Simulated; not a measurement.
# F, a composed functional: a self-consistent calculation at fixed positions

Program: an electronic-structure code (development build), plane waves with its own PAW datasets. The system is an isolated atom, molecule or cluster in a periodic box.

## Input

Lengths are in Å, energies in eV and positions fractional. Keys for the starting density, mixing and convergence are left out.

```yaml
crystal:
  lattice:
    - [8.614967, 0.0, 0.0]
    - [0.0, 9.162835, 0.0]
    - [0.0, 0.0, 9.242245]
  atoms:
    - { symbol: F, position: [0.5, 0.5, 0.5], spin: 1.0 }
kpoints:
  mp_grid: { grid: [1, 1, 1], shift: [0, 0, 0] }
magnetization:
  spin_polarized: true
scf:
  occupations: { method: fermi_dirac }
hamiltonian:
  pseudopotentials: { kind: paw }
  xc: { exchange: pbe, correlation: pbe, exx: { coeff: 0.327 } }
basis:
  ecutwfc: 420
```

## Result

- Free energy: -804.6356 eV per cell, -804.6356 eV per atom (its zero depends on the PAW datasets)
- Energy extrapolated to zero smearing: -804.6356 eV per cell
- Valence electrons: 7
- k-points at the start of the run: 1
- Spin: collinear
- Total spin moment of the cell: about 1.0 μB

Electrons near each atom are the smooth valence density's integral over a sphere (radii in Å: F 0.96). The spheres may overlap, only waves up to 11 Å⁻¹ are summed, and the values aren't ionic charges. The spin moments are the program's own, from other spheres that don't overlap.

| Atom | Electrons | Spin moment, μB |
|---|---|---|
| F 1 | 6.27 | 1.00 |

Long-wave Fourier components of the smooth valence density, as its integral over the cell times exp(-iG·r), in electrons:

| h k l | d, Å | Re | Im |
|---|---|---|---|
| 0 0 1 | 9.242 | -6.81 | 0.00 |
| 0 1 0 | 9.163 | -6.76 | 0.00 |
| 1 0 0 | 8.615 | -6.73 | 0.00 |
| 0 1 1 | 6.507 | 6.58 | 0.00 |
| 0 1 -1 | 6.507 | 6.58 | 0.00 |
| 1 0 1 | 6.302 | 6.55 | 0.00 |
| 1 0 -1 | 6.302 | 6.55 | 0.00 |
| 1 1 0 | 6.277 | 6.51 | 0.00 |
| 1 -1 0 | 6.277 | 6.51 | 0.00 |
| 1 1 1 | 5.192 | -6.34 | 0.00 |
| 1 1 -1 | 5.192 | -6.34 | 0.00 |
| 1 -1 1 | 5.192 | -6.34 | 0.00 |
| 1 -1 -1 | 5.192 | -6.34 | 0.00 |
| 0 0 2 | 4.621 | 6.28 | 0.00 |

This state isn't known to be the ground state.
